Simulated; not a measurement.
# Sc3SnP, LDA: a self-consistent calculation at fixed positions

Program: an electronic-structure code (development build), plane waves with its own PAW datasets. The cell is a known structure type with other elements put in, at an estimated volume. It was generated, and needn't be a real material.

## Input

Lengths are in Å, energies in eV and positions fractional. Keys for the starting density, mixing and convergence are left out.

```yaml
crystal:
  lattice:
    - [4.688817, 0.0, 0.0]
    - [0.0, 4.688817, 0.0]
    - [0.0, 0.0, 4.688817]
  atoms:
    - { symbol: Sc, position: [0.0, 0.5, 0.5] }
    - { symbol: Sc, position: [0.5, 0.0, 0.5] }
    - { symbol: Sc, position: [0.5, 0.5, 0.0] }
    - { symbol: Sn, position: [0.0, 0.0, 0.0] }
    - { symbol: P, position: [0.5, 0.5, 0.5] }
kpoints:
  mp_grid: { grid: [4, 4, 4], shift: [0.0, 0.0, 0.0] }
magnetization:
  spin_polarized: false
scf:
  occupations: { method: fermi_dirac }
  lower_state_search: "off"
hamiltonian:
  pseudopotentials: { kind: paw }
  xc: lda
basis:
  ecutwfc: 420
```

## Result

- Free energy: -12876.8796 eV per cell, -2575.3759 eV per atom (its zero depends on the PAW datasets)
- Energy extrapolated to zero smearing: -12876.8245 eV per cell
- Valence electrons: 52
- k-points at the start of the run: 10
- Spin: not polarised

Electrons near each atom are the smooth valence density's integral over a sphere (radii in Å: Sc 1.40, Sn 1.40, P 1.39). The spheres may overlap, only waves up to 11 Å⁻¹ are summed, and the values aren't ionic charges.

| Atom | Electrons |
|---|---|
| Sc 1 | 9.83 |
| Sc 2 | 9.83 |
| Sc 3 | 9.83 |
| Sn 4 | 12.27 |
| P 5 | 5.40 |

Long-wave Fourier components of the smooth valence density, as its integral over the cell times exp(-iG·r), in electrons:

| h k l | d, Å | Re | Im |
|---|---|---|---|
| 0 0 1 | 4.689 | -0.99 | 0.00 |
| 0 1 0 | 4.689 | -0.99 | 0.00 |
| 1 0 0 | 4.689 | -0.99 | 0.00 |
| 0 1 1 | 3.316 | 4.34 | 0.00 |
| 0 1 -1 | 3.316 | 4.34 | 0.00 |
| 1 0 1 | 3.316 | 4.34 | 0.00 |
| 1 0 -1 | 3.316 | 4.34 | 0.00 |
| 1 1 0 | 3.316 | 4.34 | 0.00 |
| 1 -1 0 | 3.316 | 4.34 | 0.00 |
| 1 1 1 | 2.707 | 23.3 | 0.00 |
| 1 1 -1 | 2.707 | 23.3 | 0.00 |
| 1 -1 1 | 2.707 | 23.3 | 0.00 |
| 1 -1 -1 | 2.707 | 23.3 | 0.00 |
| 0 0 2 | 2.344 | 22.1 | 0.00 |

This state isn't known to be the ground state.
